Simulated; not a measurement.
# Ge8Li4Ca4, r2SCAN: a self-consistent calculation at fixed positions

Program: an electronic-structure code (development build), plane waves with its own PAW datasets. The cell is strained, with displaced atoms. It was generated, and needn't be a real material.

## Input

Lengths are in Å, energies in eV and positions fractional. Keys for the starting density, mixing and convergence are left out.

```yaml
crystal:
  lattice:
    - [8.096646, -0.073145, -0.074533]
    - [-0.035621, 3.77223, 0.053214]
    - [-0.09947, 0.14583, 10.826064]
  atoms:
    - { symbol: Ge, position: [0.659338, 0.259503, 0.692478] }
    - { symbol: Ge, position: [0.831145, 0.806999, 0.167742] }
    - { symbol: Ge, position: [0.144728, 0.271859, 0.836176] }
    - { symbol: Ge, position: [0.339567, 0.727086, 0.327983] }
    - { symbol: Li, position: [0.005014, 0.243807, 0.617679] }
    - { symbol: Li, position: [0.515164, 0.77504, 0.114053] }
    - { symbol: Li, position: [0.498312, 0.23993, 0.892602] }
    - { symbol: Li, position: [0.030312, 0.769847, 0.376385] }
    - { symbol: Ge, position: [0.221213, 0.229715, 0.430531] }
    - { symbol: Ge, position: [0.269713, 0.749428, 0.918999] }
    - { symbol: Ge, position: [0.734644, 0.236218, 0.069042] }
    - { symbol: Ge, position: [0.784854, 0.743996, 0.567019] }
    - { symbol: Ca, position: [0.142062, 0.240074, 0.140069] }
    - { symbol: Ca, position: [0.353831, 0.736706, 0.636235] }
    - { symbol: Ca, position: [0.619768, 0.23923, 0.359892] }
    - { symbol: Ca, position: [0.878617, 0.769769, 0.873196] }
kpoints:
  mp_grid: { grid: [3, 5, 2], shift: [0.5, 0.0, 0.0] }
magnetization:
  spin_polarized: false
scf:
  occupations: { method: fermi_dirac }
  lower_state_search: "off"
hamiltonian:
  pseudopotentials: { kind: paw }
  xc: r2scan
basis:
  ecutwfc: 500
```

## Result

- Free energy: -42537.6907 eV per cell, -2658.6057 eV per atom (its zero depends on the PAW datasets)
- Energy extrapolated to zero smearing: -42537.6031 eV per cell
- Valence electrons: 164
- k-points at the start of the run: 16
- Spin: not polarised

Electrons near each atom are the smooth valence density's integral over a sphere (radii in Å: Ge 1.40, Li 1.40, Ca 1.40). The spheres may overlap, only waves up to 11 Å⁻¹ are summed, and the values aren't ionic charges.

| Atom | Electrons |
|---|---|
| Ge 1 | 12.99 |
| Ge 2 | 13.41 |
| Ge 3 | 13.26 |
| Ge 4 | 13.20 |
| Li 5 | 2.80 |
| Li 6 | 2.77 |
| Li 7 | 2.79 |
| Li 8 | 2.88 |
| Ge 9 | 13.19 |
| Ge 10 | 13.23 |
| Ge 11 | 13.41 |
| Ge 12 | 12.96 |
| Ca 13 | 8.45 |
| Ca 14 | 8.43 |
| Ca 15 | 8.40 |
| Ca 16 | 8.48 |

Long-wave Fourier components of the smooth valence density, as its integral over the cell times exp(-iG·r), in electrons:

| h k l | d, Å | Re | Im |
|---|---|---|---|
| 0 0 1 | 10.822 | 2.62 | 0.45 |
| 1 0 0 | 8.095 | 2.82 | -1.13 |
| 1 0 -1 | 6.539 | 13.0 | 1.27 |
| 1 0 1 | 6.427 | 12.9 | 5.24 |
| 0 0 2 | 5.411 | -0.78 | 3.81 |
| 1 0 -2 | 4.536 | -43.4 | -0.01 |
| 1 0 2 | 4.461 | 50.3 | -0.56 |
| 2 0 0 | 4.047 | -54.6 | -1.38 |
| 2 0 -1 | 3.813 | -9.61 | -3.20 |
| 0 1 0 | 3.771 | 3.98 | -0.61 |
| 2 0 1 | 3.769 | 8.28 | 0.52 |
| 0 0 3 | 3.607 | -2.64 | -0.89 |
| 0 1 1 | 3.591 | 8.08 | -7.56 |
| 0 1 -1 | 3.531 | -2.27 | 3.69 |

This state isn't known to be the ground state.
